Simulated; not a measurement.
# Os4Gd2, HSE06: a self-consistent calculation at fixed positions

Program: an electronic-structure code (development build), plane waves with its own PAW datasets. The cell is a known structure type with other elements put in, at an estimated volume. It was generated, and needn't be a real material.

## Input

Lengths are in Å, energies in eV and positions fractional. Keys for the starting density, mixing and convergence are left out.

```yaml
crystal:
  lattice:
    - [0.0, 3.793368, 3.793368]
    - [3.793368, 0.0, 3.793368]
    - [3.793368, 3.793368, 0.0]
  atoms:
    - { symbol: Os, position: [0.625, 0.625, 0.625], spin: 2.0 }
    - { symbol: Os, position: [0.125, 0.625, 0.625], spin: 2.0 }
    - { symbol: Os, position: [0.625, 0.625, 0.125], spin: 2.0 }
    - { symbol: Os, position: [0.625, 0.125, 0.625], spin: 2.0 }
    - { symbol: Gd, position: [0.0, 0.0, 0.0], spin: 7.0 }
    - { symbol: Gd, position: [0.25, 0.25, 0.25], spin: 7.0 }
kpoints:
  mp_grid: { grid: [4, 4, 4], shift: [0, 0, 0] }
magnetization:
  spin_polarized: true
scf:
  occupations: { method: fermi_dirac, width: 0.0117 }
hamiltonian:
  pseudopotentials: { kind: paw }
  xc: hse06
basis:
  ecutwfc: 420
```

## Result

- Free energy: -64214.1439 eV per cell, -10702.3573 eV per atom (its zero depends on the PAW datasets)
- Energy extrapolated to zero smearing: -64214.1433 eV per cell
- Valence electrons: 100
- k-points at the start of the run: 8
- Spin: collinear
- Total spin moment of the cell: about 12.6 μB

Electrons near each atom are the smooth valence density's integral over a sphere (radii in Å: Os 1.40, Gd 1.40). The spheres may overlap, only waves up to 11 Å⁻¹ are summed, and the values aren't ionic charges. The spin moments are the program's own, from other spheres that don't overlap.

| Atom | Electrons | Spin moment, μB |
|---|---|---|
| Os 1 | 14.98 | -0.48 |
| Os 2 | 14.98 | -0.51 |
| Os 3 | 14.98 | -0.48 |
| Os 4 | 14.98 | -0.48 |
| Gd 5 | 15.81 | 7.15 |
| Gd 6 | 15.81 | 7.15 |

Long-wave Fourier components of the smooth valence density, as the integral over the cell of the density times exp(-iG·r), in electrons:

| h k l | d, Å | Re | Im |
|---|---|---|---|
| 0 0 1 | 4.380 | -3.65 | 3.65 |
| 0 1 0 | 4.380 | -3.65 | 3.65 |
| 1 0 0 | 4.380 | -3.66 | 3.66 |
| 1 1 1 | 4.380 | -3.65 | -3.65 |
| 0 1 -1 | 2.682 | 18.5 | 0.00 |
| 1 0 -1 | 2.682 | 18.5 | 0.00 |
| 1 1 2 | 2.682 | 18.5 | 0.00 |
| 1 2 1 | 2.682 | 18.5 | 0.00 |
| 1 -1 0 | 2.682 | 18.5 | 0.00 |
| 2 1 1 | 2.682 | 18.5 | 0.00 |
| 1 1 -1 | 2.288 | 16.9 | -16.9 |
| 1 2 0 | 2.288 | 16.9 | 16.9 |
| 2 1 0 | 2.288 | 16.9 | 16.9 |
| 2 2 1 | 2.288 | 16.9 | -16.9 |

This state isn't known to be the ground state.
